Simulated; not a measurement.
# PbO8Cu6, a composed functional: a self-consistent calculation at fixed positions

Program: an electronic-structure code (development build), plane waves with its own PAW datasets. The cell matches entry 2102005 of the Crystallography Open Database, at 0.969 times its volume per atom.

## Input

Lengths are in Å, energies in eV and positions fractional. Keys for the starting density, mixing and convergence are left out.

```yaml
crystal:
  lattice:
    - [0.0, 4.26599676, 4.26599676]
    - [4.26599676, 0.0, 4.26599676]
    - [4.26599676, 4.26599676, 0.0]
  atoms:
    - { symbol: Pb, position: [0.0, 0.0, 0.0] }
    - { symbol: O, position: [0.748, 0.252, 0.252] }
    - { symbol: O, position: [0.252, 0.748, 0.252] }
    - { symbol: O, position: [0.252, 0.748, 0.748] }
    - { symbol: O, position: [0.748, 0.252, 0.748] }
    - { symbol: O, position: [0.252, 0.252, 0.748] }
    - { symbol: O, position: [0.748, 0.748, 0.252] }
    - { symbol: O, position: [0.25, 0.25, 0.25] }
    - { symbol: O, position: [0.75, 0.75, 0.75] }
    - { symbol: Cu, position: [0.5, 0.0, 0.0] }
    - { symbol: Cu, position: [0.5, 0.0, 0.5] }
    - { symbol: Cu, position: [0.0, 0.5, 0.5] }
    - { symbol: Cu, position: [0.0, 0.5, 0.0] }
    - { symbol: Cu, position: [0.5, 0.5, 0.0] }
    - { symbol: Cu, position: [0.0, 0.0, 0.5] }
kpoints:
  mp_grid: { grid: [4, 4, 4], shift: [0.0, 0.0, 0.0] }
magnetization:
  spin_polarized: false
scf:
  occupations: { method: fermi_dirac }
  lower_state_search: "off"
hamiltonian:
  pseudopotentials: { kind: paw }
  xc: { exchange: { b88: 0.32, rpbe: 0.68 }, correlation: pbe }
basis:
  ecutwfc: 420
```

## Result

- Free energy: -56257.4601 eV per cell, -3750.4973 eV per atom (its zero depends on the PAW datasets)
- Energy extrapolated to zero smearing: -56257.3202 eV per cell
- Valence electrons: 176
- k-points at the start of the run: 8
- Spin: not polarised

Electrons near each atom are the smooth valence density's integral over a sphere (radii in Å: Pb 1.40, O 0.95, Cu 1.40). The spheres may overlap, only waves up to 11 Å⁻¹ are summed, and the values aren't ionic charges.

| Atom | Electrons |
|---|---|
| Pb 1 | 12.36 |
| O 2 | 5.62 |
| O 3 | 5.62 |
| O 4 | 5.62 |
| O 5 | 5.62 |
| O 6 | 5.62 |
| O 7 | 5.62 |
| O 8 | 5.59 |
| O 9 | 5.59 |
| Cu 10 | 18.56 |
| Cu 11 | 18.56 |
| Cu 12 | 18.56 |
| Cu 13 | 18.56 |
| Cu 14 | 18.56 |
| Cu 15 | 18.56 |

Long-wave Fourier components of the smooth valence density, as its integral over the cell times exp(-iG·r), in electrons:

| h k l | d, Å | Re | Im |
|---|---|---|---|
| 0 0 1 | 4.926 | 10.1 | 0.00 |
| 0 1 0 | 4.926 | 10.1 | 0.00 |
| 1 0 0 | 4.926 | 10.1 | 0.00 |
| 1 1 1 | 4.926 | 10.1 | 0.00 |
| 0 1 1 | 4.266 | -22.7 | 0.00 |
| 1 0 1 | 4.266 | -22.7 | 0.00 |
| 1 1 0 | 4.266 | -22.7 | 0.00 |
| 0 1 -1 | 3.017 | -21.5 | 0.00 |
| 1 0 -1 | 3.017 | -21.5 | 0.00 |
| 1 1 2 | 3.017 | -21.5 | 0.00 |
| 1 2 1 | 3.017 | -21.5 | 0.00 |
| 1 -1 0 | 3.017 | -21.5 | 0.00 |
| 2 1 1 | 3.017 | -21.5 | 0.00 |
| 0 1 2 | 2.572 | 6.36 | 0.00 |

This state isn't known to be the ground state.
